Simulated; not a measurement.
# CF3H, PBE0: a self-consistent calculation at fixed positions

Program: an electronic-structure code (development build), plane waves with its own PAW datasets. The system is an isolated atom, molecule or cluster in a periodic box.

## Input

Lengths are in Å, energies in eV and positions fractional. Keys for the starting density, mixing and convergence are left out.

```yaml
crystal:
  lattice:
    - [9.572949, 0.0, 0.0]
    - [0.0, 9.969836, 0.0]
    - [0.0, 0.0, 9.942486]
  atoms:
    - { symbol: C, position: [0.501395829, 0.500694533, 0.526737751] }
    - { symbol: F, position: [0.582544017, 0.400837566, 0.523960592] }
    - { symbol: F, position: [0.508583243, 0.528284137, 0.401940193] }
    - { symbol: F, position: [0.573740306, 0.599162434, 0.598059807] }
    - { symbol: H, position: [0.417455983, 0.493023812, 0.567604961] }
kpoints:
  mp_grid: { grid: [1, 1, 1], shift: [0, 0, 0] }
magnetization:
  spin_polarized: false
scf:
  occupations: { method: fermi_dirac, width: 0.0747 }
hamiltonian:
  pseudopotentials: { kind: paw }
  xc: pbe0
basis:
  ecutwfc: 420
```

## Result

- Free energy: -2689.0273 eV per cell, -537.8055 eV per atom (its zero depends on the PAW datasets)
- Valence electrons: 26
- k-points at the start of the run: 1
- Spin: not polarised

Electrons near each atom are the smooth valence density's integral over a sphere (radii in Å: C 1.06, F 0.96, H 0.66). The spheres may overlap, only waves up to 11 Å⁻¹ are summed, and the values aren't ionic charges.

| Atom | Electrons |
|---|---|
| C 1 | 6.41 |
| F 2 | 7.01 |
| F 3 | 6.99 |
| F 4 | 6.85 |
| H 5 | 1.18 |

Long-wave Fourier components of the smooth valence density, as its integral over the cell times exp(-iG·r), in electrons:

| h k l | d, Å | Re | Im |
|---|---|---|---|
| 0 1 0 | 9.970 | -22.4 | 1.25 |
| 0 0 1 | 9.943 | -22.4 | 2.00 |
| 1 0 0 | 9.573 | -23.4 | 6.56 |
| 0 1 1 | 7.040 | 18.3 | -1.36 |
| 0 1 -1 | 7.040 | 20.3 | 0.76 |
| 1 1 0 | 6.905 | 20.4 | -6.48 |
| 1 -1 0 | 6.905 | 20.2 | -3.86 |
| 1 0 1 | 6.896 | 18.2 | -7.09 |
| 1 0 -1 | 6.896 | 22.0 | -4.40 |
| 1 1 1 | 5.671 | -15.6 | 4.84 |
| 1 1 -1 | 5.671 | -20.1 | 5.12 |
| 1 -1 1 | 5.671 | -16.4 | 5.29 |
| 1 -1 -1 | 5.671 | -17.7 | 2.84 |
| 0 2 0 | 4.985 | 13.8 | -2.24 |

This state isn't known to be the ground state.
